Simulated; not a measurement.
# EuBi2Mg2, a composed functional: a self-consistent calculation at fixed positions

Program: an electronic-structure code (development build), plane waves with its own PAW datasets. The cell is strained, with displaced atoms. It was generated, and needn't be a real material.

## Input

Lengths are in Å, energies in eV and positions fractional. Keys for the starting density, mixing and convergence are left out.

```yaml
crystal:
  lattice:
    - [4.79359, -0.028621, 0.157397]
    - [-2.421581, 4.122667, -0.045299]
    - [0.258497, 0.063339, 7.961922]
  atoms:
    - { symbol: Eu, position: [0.997996, 0.951246, 0.969516] }
    - { symbol: Bi, position: [0.672451, 0.341016, 0.269841] }
    - { symbol: Bi, position: [0.327941, 0.667108, 0.764493] }
    - { symbol: Mg, position: [0.628402, 0.316674, 0.631213] }
    - { symbol: Mg, position: [0.367429, 0.699018, 0.365798] }
kpoints:
  mp_grid: { grid: [5, 5, 3], shift: [0.5, 0.0, 0.5] }
magnetization:
  spin_polarized: false
scf:
  occupations: { method: fermi_dirac }
  lower_state_search: "off"
hamiltonian:
  pseudopotentials: { kind: paw }
  xc: { exchange: { pbe: 0.89, rpw86: 0.11 }, correlation: lyp }
basis:
  ecutwfc: 420
```

## Result

- Free energy: -37393.3798 eV per cell, -7478.6760 eV per atom (its zero depends on the PAW datasets)
- Energy extrapolated to zero smearing: -37393.1783 eV per cell
- Valence electrons: 67
- k-points at the start of the run: 38
- Spin: not polarised

Electrons near each atom are the smooth valence density's integral over a sphere (radii in Å: Eu 1.40, Bi 1.40, Mg 1.40). The spheres may overlap, only waves up to 11 Å⁻¹ are summed, and the values aren't ionic charges.

| Atom | Electrons |
|---|---|
| Eu 1 | 14.77 |
| Bi 2 | 13.08 |
| Bi 3 | 13.11 |
| Mg 4 | 8.91 |
| Mg 5 | 8.91 |

Long-wave Fourier components of the smooth valence density, as its integral over the cell times exp(-iG·r), in electrons:

| h k l | d, Å | Re | Im |
|---|---|---|---|
| 0 0 1 | 7.948 | 2.07 | 2.83 |
| 1 -1 0 | 4.158 | -6.15 | -4.25 |
| 1 0 0 | 4.112 | -8.71 | 0.02 |
| 0 1 0 | 4.108 | -5.16 | 4.21 |
| 0 0 2 | 3.974 | -10.6 | 8.88 |
| 1 -1 1 | 3.760 | 9.51 | 1.29 |
| 1 0 1 | 3.753 | 27.4 | 0.37 |
| 0 1 1 | 3.674 | 8.04 | 7.03 |
| 0 1 -1 | 3.625 | 20.7 | 3.05 |
| 1 -1 -1 | 3.614 | 20.5 | -3.34 |
| 1 0 -1 | 3.560 | 9.70 | -3.67 |
| 1 0 2 | 2.955 | 26.7 | 2.62 |
| 1 -1 2 | 2.945 | 5.81 | -1.72 |
| 0 1 2 | 2.880 | 2.85 | 4.37 |

This state isn't known to be the ground state.
